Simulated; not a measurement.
# As2Si2Yb, a composed functional: a self-consistent calculation at fixed positions

Program: an electronic-structure code (development build), plane waves with its own PAW datasets. The cell is a known structure type with other elements put in, at an estimated volume. It was generated, and needn't be a real material.

## Input

Lengths are in Å, energies in eV and positions fractional. Keys for the starting density, mixing and convergence are left out.

```yaml
crystal:
  lattice:
    - [0.0, 4.264236, 0.0]
    - [4.264236, 0.0, 0.0]
    - [2.132118, 2.132118, -5.12539]
  atoms:
    - { symbol: As, position: [0.75, 0.25, 0.5] }
    - { symbol: As, position: [0.25, 0.75, 0.5] }
    - { symbol: Si, position: [0.375, 0.375, 0.25] }
    - { symbol: Si, position: [0.625, 0.625, 0.75] }
    - { symbol: Yb, position: [0.0, 0.0, 0.0] }
kpoints:
  mp_grid: { grid: [3, 3, 2], shift: [0, 0, 0] }
magnetization:
  spin_polarized: false
scf:
  occupations: { method: fermi_dirac, width: 0.1363 }
hamiltonian:
  pseudopotentials: { kind: paw }
  xc:
    exchange: pbe
    correlation: pbe
    exx: [{ coeff: 0.372, omega: 1.053 }, { coeff: 0.102 }]
basis:
  ecutwfc: 420
```

## Result

The hybrid ran on the mesh above. Its free energy and density were then corrected to a 5×5×4 mesh, by adding the change that a PBE run showed between the two meshes.

- Free energy: -24779.3314 eV per cell, -4955.8663 eV per atom (its zero depends on the PAW datasets)
- Valence electrons: 62
- k-points at the start of the run: 8
- Spin: not polarised

Electrons near each atom are the smooth valence density's integral over a sphere (radii in Å: As 1.40, Si 1.40, Yb 1.40). The spheres may overlap, only waves up to 11 Å⁻¹ are summed, and the values aren't ionic charges.

| Atom | Electrons |
|---|---|
| As 1 | 14.27 |
| As 2 | 14.27 |
| Si 3 | 3.51 |
| Si 4 | 3.51 |
| Yb 5 | 22.08 |

Long-wave Fourier components of the smooth valence density, as its integral over the cell times exp(-iG·r), in electrons:

| h k l | d, Å | Re | Im |
|---|---|---|---|
| 0 0 1 | 5.125 | -5.05 | 0.00 |
| 0 1 0 | 3.937 | 16.1 | 0.00 |
| 0 1 1 | 3.937 | 16.1 | 0.00 |
| 1 0 0 | 3.937 | 16.1 | 0.00 |
| 1 0 1 | 3.937 | 16.1 | 0.00 |
| 1 1 1 | 3.015 | -1.44 | 0.00 |
| 1 -1 0 | 3.015 | -1.43 | 0.00 |
| 0 1 2 | 2.667 | 16.3 | 0.00 |
| 0 1 -1 | 2.667 | 16.3 | 0.00 |
| 1 0 2 | 2.667 | 16.3 | 0.00 |
| 1 0 -1 | 2.667 | 16.3 | 0.00 |
| 1 1 0 | 2.599 | 33.1 | 0.00 |
| 1 1 2 | 2.599 | 33.1 | 0.00 |
| 1 -1 1 | 2.599 | 33.1 | 0.00 |

This state isn't known to be the ground state.
